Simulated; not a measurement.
# Ru2F6, a composed functional: a self-consistent calculation at fixed positions

Program: an electronic-structure code (development build), plane waves with its own PAW datasets. The cell is strained, with displaced atoms. It was generated, and needn't be a real material.

## Input

Lengths are in Å, energies in eV and positions fractional. Keys for the starting density, mixing and convergence are left out.

```yaml
crystal:
  lattice:
    - [-0.052929, -2.674387, 4.00271]
    - [2.305546, -1.674795, -4.119445]
    - [3.08562, 1.700442, 4.067183]
  atoms:
    - { symbol: Ru, position: [0.00424, 0.011435, 0.018889] }
    - { symbol: Ru, position: [0.458079, 0.489406, 0.4991] }
    - { symbol: F, position: [0.342747, 0.915927, 0.816687] }
    - { symbol: F, position: [0.112791, 0.258927, 0.766621] }
    - { symbol: F, position: [0.82235, 0.63051, 0.712636] }
    - { symbol: F, position: [0.617733, 0.12982, 0.242643] }
    - { symbol: F, position: [0.93971, 0.752122, 0.273638] }
    - { symbol: F, position: [0.213296, 0.343267, 0.221208] }
kpoints:
  mp_grid: { grid: [3, 3, 2], shift: [0, 0, 0] }
magnetization:
  spin_polarized: false
scf:
  occupations: { method: gaussian, width: 0.1388 }
hamiltonian:
  pseudopotentials: { kind: paw }
  xc:
    exchange: pbe
    correlation: pbe
    exx: { coeff: 0.391, omega: 0.156 }
basis:
  ecutwfc: 420
```

## Result

The hybrid ran on the mesh above. Its free energy and density were then corrected to a 5×5×4 mesh, by adding the change that a PBE run showed between the two meshes.

- Free energy: -16604.2462 eV per cell, -2075.5308 eV per atom (its zero depends on the PAW datasets)
- Valence electrons: 74
- k-points at the start of the run: 10
- Spin: not polarised

Electrons near each atom are the smooth valence density's integral over a sphere (radii in Å: Ru 1.40, F 0.96). The spheres may overlap, only waves up to 11 Å⁻¹ are summed, and the values aren't ionic charges.

| Atom | Electrons |
|---|---|
| Ru 1 | 17.21 |
| Ru 2 | 15.26 |
| F 3 | 6.98 |
| F 4 | 6.85 |
| F 5 | 6.80 |
| F 6 | 6.85 |
| F 7 | 6.75 |
| F 8 | 7.09 |

Long-wave Fourier components of the smooth valence density, as its integral over the cell times exp(-iG·r), in electrons:

| h k l | d, Å | Re | Im |
|---|---|---|---|
| 0 0 1 | 4.580 | 1.92 | -2.06 |
| 0 1 0 | 4.118 | 1.50 | -3.55 |
| 1 -1 1 | 4.059 | -0.86 | -0.27 |
| 1 0 0 | 3.996 | 6.88 | -6.37 |
| 0 1 -1 | 3.678 | 28.6 | -0.63 |
| 1 -1 0 | 3.622 | 22.3 | -2.56 |
| 1 0 1 | 3.539 | 22.4 | -1.80 |
| 0 1 1 | 2.678 | 15.4 | -3.56 |
| 1 -1 2 | 2.667 | 16.2 | -0.29 |
| 1 0 -1 | 2.665 | 11.6 | -2.66 |
| 1 -2 1 | 2.504 | 4.26 | 0.68 |
| 1 1 0 | 2.447 | 0.57 | 3.06 |
| 2 -1 1 | 2.406 | 0.96 | 3.47 |
| 0 1 -2 | 2.330 | 1.57 | -1.70 |

This state isn't known to be the ground state.
